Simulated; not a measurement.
# InLa, PBE: a self-consistent calculation at fixed positions

Program: an electronic-structure code (development build), plane waves with its own PAW datasets. The cell is a known structure type with other elements put in, then strained and with its atoms displaced. It was generated, and needn't be a real material.

## Input

Lengths are in Å, energies in eV and positions fractional. Keys for the starting density, mixing and convergence are left out.

```yaml
crystal:
  lattice:
    - [0.092619, 3.236681, 3.26367]
    - [3.313887, -0.017674, 3.373963]
    - [3.203044, 3.236131, 0.093169]
  atoms:
    - { symbol: In, position: [0.502815, 0.526513, 0.502165] }
    - { symbol: La, position: [0.011713, 0.006178, 0.007729] }
kpoints:
  mp_grid: { grid: [5, 5, 5], shift: [0.5, 0.0, 0.5] }
magnetization:
  spin_polarized: false
scf:
  occupations: { method: fermi_dirac }
  lower_state_search: "off"
hamiltonian:
  pseudopotentials: { kind: paw }
  xc: pbe
basis:
  ecutwfc: 420
```

## Result

- Free energy: -11848.2519 eV per cell, -5924.1259 eV per atom (its zero depends on the PAW datasets)
- Energy extrapolated to zero smearing: -11848.1886 eV per cell
- Valence electrons: 24
- k-points at the start of the run: 63
- Spin: not polarised

Electrons near each atom are the smooth valence density's integral over a sphere (radii in Å: In 1.40, La 1.40). The spheres may overlap, only waves up to 11 Å⁻¹ are summed, and the values aren't ionic charges.

| Atom | Electrons |
|---|---|
| In 1 | 11.55 |
| La 2 | 8.18 |

Long-wave Fourier components of the smooth valence density, as its integral over the cell times exp(-iG·r), in electrons:

| h k l | d, Å | Re | Im |
|---|---|---|---|
| 0 1 0 | 3.836 | -3.36 | 1.30 |
| 1 1 1 | 3.808 | -3.39 | 0.89 |
| 1 0 0 | 3.666 | -3.54 | -0.24 |
| 0 0 1 | 3.664 | -3.54 | -0.14 |
| 1 1 0 | 3.267 | 12.4 | -1.99 |
| 1 0 1 | 3.245 | 12.4 | -0.78 |
| 0 1 1 | 3.207 | 12.2 | -1.82 |
| 1 2 1 | 2.364 | 7.87 | -2.57 |
| 0 1 -1 | 2.308 | 7.95 | -0.84 |
| 2 1 1 | 2.297 | 7.76 | -1.74 |
| 1 -1 0 | 2.287 | 7.83 | 0.76 |
| 1 1 2 | 2.275 | 7.65 | -1.64 |
| 1 0 -1 | 2.220 | 7.53 | -0.07 |
| 1 2 0 | 2.005 | -2.96 | 1.40 |

This state isn't known to be the ground state.
